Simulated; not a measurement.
# AuF5Cu, PBE with spin-orbit coupling: a self-consistent calculation at fixed positions

Program: an electronic-structure code (development build), plane waves with its own PAW datasets. The cell is strained, with displaced atoms. It was generated, and needn't be a real material.

## Input

Lengths are in Å, energies in eV and positions fractional. Keys for the starting density, mixing and convergence are left out.

```yaml
crystal:
  lattice:
    - [5.495542, 0.013833, -0.014563]
    - [0.044356, 4.995033, 0.000223]
    - [-0.57304, -1.122059, 3.468018]
  atoms:
    - { symbol: Au, position: [0.011669, 0.971285, 0.964909] }
    - { symbol: F, position: [0.148713, 0.258642, 0.813158] }
    - { symbol: F, position: [0.867984, 0.723977, 0.210975] }
    - { symbol: F, position: [0.479923, 0.501505, 0.495397] }
    - { symbol: F, position: [0.700586, 0.139795, 0.90527] }
    - { symbol: F, position: [0.318634, 0.86596, 0.133846] }
    - { symbol: Cu, position: [0.484129, 0.491668, 0.028428], spin: 1, spin_axis: [0.05754, 0.06628, 0.99614] }
kpoints:
  mp_grid: { grid: [4, 4, 5], shift: [0.5, 0.5, 0.0] }
magnetization:
  noncollinear: true
  spin_orbit: true
scf:
  occupations: { method: fermi_dirac }
hamiltonian:
  pseudopotentials: { kind: paw_fr }
  xc: pbe
basis:
  ecutwfc: 420
```

## Result

- Free energy: -23848.3762 eV per cell, -3406.9109 eV per atom (its zero depends on the PAW datasets)
- Energy extrapolated to zero smearing: -23848.3404 eV per cell
- Valence electrons: 73
- k-points at the start of the run: 80
- Spin: spinor wavefunctions
- Total spin moment of the cell: about (-0.2, -0.1, 0.8) μB

Electrons near each atom are the smooth valence density's integral over a sphere (radii in Å: Au 1.40, F 0.96, Cu 1.40). The spheres may overlap, only waves up to 11 Å⁻¹ are summed, and the values aren't ionic charges. The spin moments are the program's own, under a smooth weight round each atom that overlaps its neighbours', so an atom can show some of a neighbour's spin and they needn't add up to the total.

| Atom | Electrons | Spin moment (x, y, z), μB |
|---|---|---|
| Au 1 | 18.45 | 0.00, 0.00, 0.03 |
| F 2 | 6.73 | -0.01, -0.01, 0.03 |
| F 3 | 6.67 | 0.00, 0.00, 0.02 |
| F 4 | 6.78 | -0.03, -0.03, 0.17 |
| F 5 | 6.73 | -0.01, -0.01, 0.04 |
| F 6 | 6.78 | -0.01, -0.01, 0.06 |
| Cu 7 | 19.05 | -0.12, -0.09, 0.63 |

Long-wave Fourier components of the smooth valence density, as its integral over the cell times exp(-iG·r), in electrons:

| h k l | d, Å | Re | Im |
|---|---|---|---|
| 1 0 0 | 5.422 | -4.07 | -3.79 |
| 0 1 0 | 4.753 | -1.16 | 1.67 |
| 1 -1 0 | 3.646 | 31.2 | -2.20 |
| 1 1 0 | 3.506 | 29.4 | 3.94 |
| 0 0 1 | 3.467 | 33.8 | -1.45 |
| 0 1 -1 | 3.330 | -7.50 | -5.63 |
| 1 0 -1 | 3.164 | 0.80 | -6.82 |
| 1 1 -1 | 3.017 | 21.3 | 2.67 |
| 1 0 1 | 2.726 | 2.31 | 3.86 |
| 2 0 0 | 2.711 | 19.4 | 3.56 |
| 1 -1 1 | 2.688 | 5.00 | -0.59 |
| 0 1 1 | 2.463 | 18.4 | 3.86 |
| 2 -1 0 | 2.396 | 1.04 | -7.66 |
| 0 2 0 | 2.376 | 15.4 | 3.51 |

This state isn't known to be the ground state.
